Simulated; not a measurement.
# Ga2SiMn3Ho3, PBE: a self-consistent calculation at fixed positions

Program: an electronic-structure code (development build), plane waves with its own PAW datasets. The cell is strained, with displaced atoms. It was generated, and needn't be a real material.

## Input

Lengths are in Å, energies in eV and positions fractional. Keys for the starting density, mixing and convergence are left out.

```yaml
crystal:
  lattice:
    - [3.556236, 6.034605, -0.051465]
    - [-3.571951, 6.043678, 0.041324]
    - [-0.056643, -0.003574, 4.274131]
  atoms:
    - { symbol: Ga, position: [0.323722, 0.359344, 0.969821] }
    - { symbol: Ga, position: [0.674678, 0.667651, 0.009336] }
    - { symbol: Si, position: [0.009885, 0.99816, 0.517844] }
    - { symbol: Mn, position: [0.229395, 0.759705, 0.995418] }
    - { symbol: Mn, position: [0.773816, 0.001895, 0.009212] }
    - { symbol: Mn, position: [0.999838, 0.222095, 0.995895] }
    - { symbol: Ho, position: [0.547077, 0.442872, 0.516136] }
    - { symbol: Ho, position: [0.451336, 0.992089, 0.472279] }
    - { symbol: Ho, position: [0.008099, 0.570893, 0.493503] }
kpoints:
  mp_grid: { grid: [3, 3, 4], shift: [0.5, 0.0, 0.0] }
magnetization:
  spin_polarized: true
scf:
  occupations: { method: fermi_dirac }
hamiltonian:
  pseudopotentials: { kind: paw }
  xc: pbe
basis:
  ecutwfc: 420
```

## Result

- Free energy: -53858.4063 eV per cell, -5984.2674 eV per atom (its zero depends on the PAW datasets)
- Energy extrapolated to zero smearing: -53858.1934 eV per cell
- Valence electrons: 138
- k-points at the start of the run: 19
- Spin: collinear
- Total spin moment of the cell: about 14.5 μB

Electrons near each atom are the smooth valence density's integral over a sphere (radii in Å: Ga 1.40, Si 1.40, Mn 1.40, Ho 1.40). The spheres may overlap, only waves up to 11 Å⁻¹ are summed, and the values aren't ionic charges. The spin moments are the program's own, from other spheres that don't overlap.

| Atom | Electrons | Spin moment, μB |
|---|---|---|
| Ga 1 | 12.28 | -0.02 |
| Ga 2 | 12.18 | -0.02 |
| Si 3 | 3.31 | -0.01 |
| Mn 4 | 14.22 | 3.30 |
| Mn 5 | 14.15 | 3.46 |
| Mn 6 | 14.12 | -3.48 |
| Ho 7 | 18.90 | 3.64 |
| Ho 8 | 18.87 | 3.64 |
| Ho 9 | 18.90 | 3.62 |

Long-wave Fourier components of the smooth valence density, as its integral over the cell times exp(-iG·r), in electrons:

| h k l | d, Å | Re | Im |
|---|---|---|---|
| 0 1 0 | 6.145 | -9.08 | 3.60 |
| 1 0 0 | 6.131 | -7.13 | -1.39 |
| 1 1 0 | 6.039 | -5.29 | 5.26 |
| 0 0 1 | 4.273 | 7.13 | -0.23 |
| 1 -1 0 | 3.563 | -2.71 | 3.28 |
| 1 0 -1 | 3.545 | 15.4 | 0.76 |
| 0 1 1 | 3.545 | 16.9 | -5.62 |
| 1 2 0 | 3.509 | -6.19 | -8.78 |
| 2 1 0 | 3.501 | -0.58 | -0.09 |
| 1 1 -1 | 3.491 | 18.1 | -5.89 |
| 1 1 1 | 3.485 | 14.1 | 3.06 |
| 0 1 -1 | 3.473 | 11.1 | 3.88 |
| 1 0 1 | 3.468 | 19.2 | 1.27 |
| 0 2 0 | 3.072 | 17.4 | -1.75 |

A later search on this cell and these settings reached a state 2.2 meV per atom lower, so the state above isn't the ground state. An open f shell has many self-consistent states, and a run often ends in a higher one.
